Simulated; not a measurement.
# Ga8Ca4Al8, r2SCAN: a self-consistent calculation at fixed positions

Program: an electronic-structure code (development build), plane waves with its own PAW datasets. The cell is a slab in vacuum. It was generated, and needn't be a real material.

## Input

Lengths are in Å, energies in eV and positions fractional. Keys for the starting density, mixing and convergence are left out.

```yaml
crystal:
  lattice:
    - [6.221386, 0.0, 0.0]
    - [-3.144146, -5.239911, 0.0]
    - [0.0, 0.0, 27.84585205]
  atoms:
    - { symbol: Ga, position: [0.217465, 0.505995, 0.3189519] }
    - { symbol: Ga, position: [0.225352, 0.990327, 0.41019376] }
    - { symbol: Ga, position: [0.300291, 0.529934, 0.53397076] }
    - { symbol: Ga, position: [0.312365, 0.040159, 0.63966214] }
    - { symbol: Ga, position: [0.768456, 0.287245, 0.31017832] }
    - { symbol: Ga, position: [0.842428, 0.779912, 0.41401724] }
    - { symbol: Ga, position: [0.89008, 0.347434, 0.52583047] }
    - { symbol: Ga, position: [0.844723, 0.82177, 0.63608112] }
    - { symbol: Ca, position: [0.001292, 0.869783, 0.30525193] }
    - { symbol: Ca, position: [0.059947, 0.410411, 0.4185482] }
    - { symbol: Ca, position: [0.085775, 0.957602, 0.53354627] }
    - { symbol: Ca, position: [0.084159, 0.447327, 0.63567345] }
    - { symbol: Al, position: [0.525125, 0.394246, 0.36808731] }
    - { symbol: Al, position: [0.560297, 0.90796, 0.48072352] }
    - { symbol: Al, position: [0.580062, 0.413174, 0.58700154] }
    - { symbol: Al, position: [0.603867, 0.962885, 0.69474807] }
    - { symbol: Al, position: [0.511393, 0.930125, 0.35795077] }
    - { symbol: Al, position: [0.591303, 0.429266, 0.47264672] }
    - { symbol: Al, position: [0.608958, 0.926113, 0.58297308] }
    - { symbol: Al, position: [0.623747, 0.477984, 0.68914632] }
kpoints:
  mp_grid: { grid: [4, 4, 1], shift: [0.5, 0.0, 0.0] }
magnetization:
  spin_polarized: false
scf:
  occupations: { method: fermi_dirac }
  lower_state_search: "off"
hamiltonian:
  pseudopotentials: { kind: paw }
  xc: r2scan
efield:
  axis: 3
  dipole_correction: true
basis:
  ecutwfc: 500
```

## Result

- Free energy: -41932.6750 eV per cell, -2096.6337 eV per atom (its zero depends on the PAW datasets)
- Energy extrapolated to zero smearing: -41932.5480 eV per cell
- Valence electrons: 168
- k-points at the start of the run: 8
- Spin: not polarised

Electrons near each atom are the smooth valence density's integral over a sphere (radii in Å: Ga 1.40, Ca 1.40, Al 1.40). The spheres may overlap, only waves up to 11 Å⁻¹ are summed, and the values aren't ionic charges.

| Atom | Electrons |
|---|---|
| Ga 1 | 12.10 |
| Ga 2 | 12.55 |
| Ga 3 | 12.43 |
| Ga 4 | 12.21 |
| Ga 5 | 12.19 |
| Ga 6 | 12.54 |
| Ga 7 | 12.35 |
| Ga 8 | 12.44 |
| Ca 9 | 8.34 |
| Ca 10 | 8.43 |
| Ca 11 | 8.43 |
| Ca 12 | 8.40 |
| Al 13 | 2.18 |
| Al 14 | 1.95 |
| Al 15 | 2.13 |
| Al 16 | 1.82 |
| Al 17 | 2.17 |
| Al 18 | 2.01 |
| Al 19 | 2.15 |
| Al 20 | 1.92 |

Long-wave Fourier components of the smooth valence density, as its integral over the cell times exp(-iG·r), in electrons:

| h k l | d, Å | Re | Im |
|---|---|---|---|
| 0 0 1 | 27.846 | -119 | -14.2 |
| 0 0 2 | 13.923 | 21.6 | 6.19 |
| 0 0 3 | 9.282 | 37.9 | 13.7 |
| 0 0 4 | 6.962 | -28.4 | -16.6 |
| 0 0 5 | 5.569 | -7.20 | -2.90 |
| 1 -1 0 | 5.365 | -1.79 | -4.10 |
| 1 0 0 | 5.335 | 35.3 | -10.9 |
| 1 -1 1 | 5.268 | 0.46 | 9.77 |
| 1 -1 -1 | 5.268 | -2.85 | -6.05 |
| 0 1 0 | 5.240 | -3.43 | 2.23 |
| 1 0 1 | 5.239 | -25.0 | 0.11 |
| 1 0 -1 | 5.239 | -27.4 | 20.9 |
| 0 1 1 | 5.149 | -1.06 | 6.05 |
| 0 1 -1 | 5.149 | 6.76 | -11.2 |

This state isn't known to be the ground state.
